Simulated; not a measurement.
# AgSi6, PBE: a self-consistent calculation at fixed positions

Program: an electronic-structure code (development build), plane waves with its own PAW datasets. The cell is a known structure type with other elements put in, at an estimated volume. It was generated, and needn't be a real material.

## Input

Lengths are in Å, energies in eV and positions fractional. Keys for the starting density, mixing and convergence are left out.

```yaml
crystal:
  lattice:
    - [4.933607, 0.0, 0.0]
    - [0.0, 4.933607, 0.0]
    - [0.0, 0.0, 4.933607]
  atoms:
    - { symbol: Ag, position: [0.5, 0.5, 0.5] }
    - { symbol: Si, position: [0.293, 0.0, 0.0] }
    - { symbol: Si, position: [0.0, 0.293, 0.0] }
    - { symbol: Si, position: [0.707, 0.0, 0.0] }
    - { symbol: Si, position: [0.0, 0.707, 0.0] }
    - { symbol: Si, position: [0.0, 0.0, 0.293] }
    - { symbol: Si, position: [0.0, 0.0, 0.707] }
kpoints:
  mp_grid: { grid: [4, 4, 4], shift: [0.0, 0.0, 0.0] }
magnetization:
  spin_polarized: false
scf:
  occupations: { method: fermi_dirac }
  lower_state_search: "off"
hamiltonian:
  pseudopotentials: { kind: paw }
  xc: pbe
basis:
  ecutwfc: 420
```

## Result

- Free energy: -11388.5808 eV per cell, -1626.9401 eV per atom (its zero depends on the PAW datasets)
- Energy extrapolated to zero smearing: -11388.5334 eV per cell
- Valence electrons: 43
- k-points at the start of the run: 10
- Spin: not polarised

Electrons near each atom are the smooth valence density's integral over a sphere (radii in Å: Ag 1.40, Si 1.40). The spheres may overlap, only waves up to 11 Å⁻¹ are summed, and the values aren't ionic charges.

| Atom | Electrons |
|---|---|
| Ag 1 | 17.87 |
| Si 2 | 4.94 |
| Si 3 | 4.94 |
| Si 4 | 4.94 |
| Si 5 | 4.94 |
| Si 6 | 4.94 |
| Si 7 | 4.94 |

Long-wave Fourier components of the smooth valence density, as its integral over the cell times exp(-iG·r), in electrons:

| h k l | d, Å | Re | Im |
|---|---|---|---|
| 0 0 1 | 4.934 | -7.37 | 0.00 |
| 0 1 0 | 4.934 | -7.37 | 0.00 |
| 1 0 0 | 4.934 | -7.37 | 0.00 |
| 0 1 1 | 3.489 | 15.6 | 0.00 |
| 0 1 -1 | 3.489 | 15.6 | 0.00 |
| 1 0 1 | 3.489 | 15.6 | 0.00 |
| 1 0 -1 | 3.489 | 15.6 | 0.00 |
| 1 1 0 | 3.489 | 15.6 | 0.00 |
| 1 -1 0 | 3.489 | 15.6 | 0.00 |
| 1 1 1 | 2.848 | -13.4 | 0.00 |
| 1 1 -1 | 2.848 | -13.4 | 0.00 |
| 1 -1 1 | 2.848 | -13.4 | 0.00 |
| 1 -1 -1 | 2.848 | -13.4 | 0.00 |
| 0 0 2 | 2.467 | 12.2 | 0.00 |

This state isn't known to be the ground state.
